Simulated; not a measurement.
# P4Nb2, PBE: a self-consistent calculation at fixed positions

Program: an electronic-structure code (development build), plane waves with its own PAW datasets. The cell is a known structure type with other elements put in, at an estimated volume. It was generated, and needn't be a real material.

## Input

Lengths are in Å, energies in eV and positions fractional. Keys for the starting density, mixing and convergence are left out.

```yaml
crystal:
  lattice:
    - [0.0, 3.260612, 0.0]
    - [4.510177, -1.630306, 0.0]
    - [-0.815823, 1.630306, -6.540398]
  atoms:
    - { symbol: P, position: [0.2069, 0.2541, 0.9743] }
    - { symbol: P, position: [0.9271, 0.7459, 0.0257] }
    - { symbol: Nb, position: [0.8444, 0.3844, 0.6956] }
    - { symbol: Nb, position: [0.1556, 0.6156, 0.3044] }
    - { symbol: P, position: [0.5828, 0.7968, 0.6072] }
    - { symbol: P, position: [0.3932, 0.2032, 0.3928] }
kpoints:
  mp_grid: { grid: [6, 4, 3], shift: [0.0, 0.5, 0.5] }
magnetization:
  spin_polarized: false
scf:
  occupations: { method: cold, width: 0.1398 }
  lower_state_search: "off"
hamiltonian:
  pseudopotentials: { kind: paw }
  xc: pbe
basis:
  ecutwfc: 420
```

## Result

- Free energy: -12131.2730 eV per cell, -2021.8788 eV per atom (its zero depends on the PAW datasets)
- Energy extrapolated to zero smearing: -12131.2751 eV per cell
- Valence electrons: 46
- k-points at the start of the run: 36
- Spin: not polarised

Electrons near each atom are the smooth valence density's integral over a sphere (radii in Å: P 1.39, Nb 1.40). The spheres may overlap, only waves up to 11 Å⁻¹ are summed, and the values aren't ionic charges.

| Atom | Electrons |
|---|---|
| P 1 | 4.68 |
| P 2 | 4.68 |
| Nb 3 | 11.59 |
| Nb 4 | 11.59 |
| P 5 | 4.72 |
| P 6 | 4.72 |

Long-wave Fourier components of the smooth valence density, as its integral over the cell times exp(-iG·r), in electrons:

| h k l | d, Å | Re | Im |
|---|---|---|---|
| 0 0 1 | 6.540 | -5.83 | 0.00 |
| 0 1 0 | 4.476 | -12.5 | 0.00 |
| 0 1 -1 | 3.927 | -5.49 | 0.00 |
| 0 1 1 | 3.497 | 10.6 | 0.00 |
| 0 0 2 | 3.270 | -6.67 | 0.00 |
| 1 0 0 | 3.011 | 6.71 | -1.14 |
| 1 -1 1 | 3.011 | 6.70 | -1.15 |
| 1 0 1 | 2.955 | -9.59 | -0.97 |
| 1 -1 0 | 2.955 | -9.59 | -0.97 |
| 0 1 -2 | 2.811 | 8.77 | 0.00 |
| 1 0 -1 | 2.558 | 9.97 | -0.25 |
| 1 -1 2 | 2.558 | 9.97 | -0.25 |
| 0 1 2 | 2.497 | 4.46 | 0.00 |
| 1 0 2 | 2.458 | 3.15 | -0.67 |

This state isn't known to be the ground state.
